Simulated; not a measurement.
# Sb2Nb6, PBEsol: a self-consistent calculation at fixed positions

Program: an electronic-structure code (development build), plane waves with its own PAW datasets. The cell matches entry 1538075 of the Crystallography Open Database, at 1.048 times its volume per atom.

## Input

Lengths are in Å, energies in eV and positions fractional. Keys for the starting density, mixing and convergence are left out.

```yaml
crystal:
  lattice:
    - [5.348134, 0.0, 0.0]
    - [0.0, 5.348134, 0.0]
    - [0.0, 0.0, 5.348134]
  atoms:
    - { symbol: Sb, position: [0.0, 0.0, 0.0] }
    - { symbol: Sb, position: [0.5, 0.5, 0.5] }
    - { symbol: Nb, position: [0.25, 0.0, 0.5] }
    - { symbol: Nb, position: [0.5, 0.75, 0.0] }
    - { symbol: Nb, position: [0.75, 0.0, 0.5] }
    - { symbol: Nb, position: [0.5, 0.25, 0.0] }
    - { symbol: Nb, position: [0.0, 0.5, 0.75] }
    - { symbol: Nb, position: [0.0, 0.5, 0.25] }
kpoints:
  mp_grid: { grid: [4, 4, 4], shift: [0.5, 0.5, 0.5] }
magnetization:
  spin_polarized: false
scf:
  occupations: { method: fermi_dirac, width: 0.0131 }
  lower_state_search: "off"
hamiltonian:
  pseudopotentials: { kind: paw }
  xc: pbesol
basis:
  ecutwfc: 420
```

## Result

- Free energy: -39791.2858 eV per cell, -4973.9107 eV per atom (its zero depends on the PAW datasets)
- Energy extrapolated to zero smearing: -39791.2847 eV per cell
- Valence electrons: 108
- k-points at the start of the run: 4
- Spin: not polarised

Electrons near each atom are the smooth valence density's integral over a sphere (radii in Å: Sb 1.40, Nb 1.40). The spheres may overlap, only waves up to 11 Å⁻¹ are summed, and the values aren't ionic charges.

| Atom | Electrons |
|---|---|
| Sb 1 | 13.34 |
| Sb 2 | 13.34 |
| Nb 3 | 11.41 |
| Nb 4 | 11.41 |
| Nb 5 | 11.41 |
| Nb 6 | 11.41 |
| Nb 7 | 11.41 |
| Nb 8 | 11.41 |

Long-wave Fourier components of the smooth valence density, as its integral over the cell times exp(-iG·r), in electrons:

| h k l | d, Å | Re | Im |
|---|---|---|---|
| 0 1 1 | 3.782 | 3.94 | 0.00 |
| 0 1 -1 | 3.782 | 3.94 | 0.00 |
| 1 0 1 | 3.782 | 3.94 | 0.00 |
| 1 0 -1 | 3.782 | 3.94 | 0.00 |
| 1 1 0 | 3.782 | 3.94 | 0.00 |
| 1 -1 0 | 3.782 | 3.94 | 0.00 |
| 0 0 2 | 2.674 | 27.9 | 0.00 |
| 0 2 0 | 2.674 | 27.9 | 0.00 |
| 2 0 0 | 2.674 | 27.9 | 0.00 |
| 0 1 2 | 2.392 | 19.9 | 0.00 |
| 0 1 -2 | 2.392 | 19.9 | 0.00 |
| 0 2 1 | 2.392 | -19.9 | 0.00 |
| 0 2 -1 | 2.392 | -19.9 | 0.00 |
| 1 0 2 | 2.392 | -19.9 | 0.00 |

This state isn't known to be the ground state.
